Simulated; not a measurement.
# Te2, PBE: a self-consistent calculation at fixed positions

Program: an electronic-structure code (development build), plane waves with its own PAW datasets. The cell is a crystal's, with a point defect. It was generated, and needn't be a real material.

## Input

Lengths are in Å, energies in eV and positions fractional. Keys for the starting density, mixing and convergence are left out.

```yaml
crystal:
  lattice:
    - [3.525089, 2.097541, -0.107025]
    - [3.505965, -2.066345, -0.17515]
    - [0.195501, -0.078374, -5.121676]
  atoms:
    - { symbol: Te, position: [0.666336, 0.659635, 0.722984] }
    - { symbol: Te, position: [0.362531, 0.333078, 0.316751] }
kpoints:
  mp_grid: { grid: [5, 5, 4], shift: [0.5, 0.5, 0.5] }
magnetization:
  spin_polarized: false
scf:
  occupations: { method: fermi_dirac }
  lower_state_search: "off"
hamiltonian:
  pseudopotentials: { kind: paw }
  xc: pbe
basis:
  ecutwfc: 420
```

## Result

- Free energy: -13959.1556 eV per cell, -6979.5778 eV per atom (its zero depends on the PAW datasets)
- Energy extrapolated to zero smearing: -13959.1170 eV per cell
- Valence electrons: 32
- k-points at the start of the run: 50
- Spin: not polarised

Electrons near each atom are the smooth valence density's integral over a sphere (radii in Å: Te 1.40). The spheres may overlap, only waves up to 11 Å⁻¹ are summed, and the values aren't ionic charges.

| Atom | Electrons |
|---|---|
| Te 1 | 13.86 |
| Te 2 | 13.86 |

Long-wave Fourier components of the smooth valence density, as its integral over the cell times exp(-iG·r), in electrons:

| h k l | d, Å | Re | Im |
|---|---|---|---|
| 0 0 1 | 5.108 | -7.42 | 0.93 |
| 1 0 0 | 3.597 | -12.3 | 1.12 |
| 0 1 0 | 3.563 | -11.0 | -0.25 |
| 1 1 0 | 3.507 | -8.34 | 0.57 |
| 0 1 1 | 3.019 | -12.4 | 1.27 |
| 1 1 1 | 3.003 | 18.2 | -3.55 |
| 1 0 1 | 2.958 | -11.0 | 2.40 |
| 1 0 -1 | 2.924 | 17.2 | 0.59 |
| 0 1 -1 | 2.834 | 17.0 | 2.53 |
| 1 1 -1 | 2.791 | -13.2 | -0.76 |
| 0 0 2 | 2.554 | -12.9 | 3.29 |
| 1 1 2 | 2.146 | -2.21 | 0.72 |
| 0 1 2 | 2.145 | 11.6 | -2.68 |
| 1 0 2 | 2.095 | 11.2 | -3.98 |

This state isn't known to be the ground state.
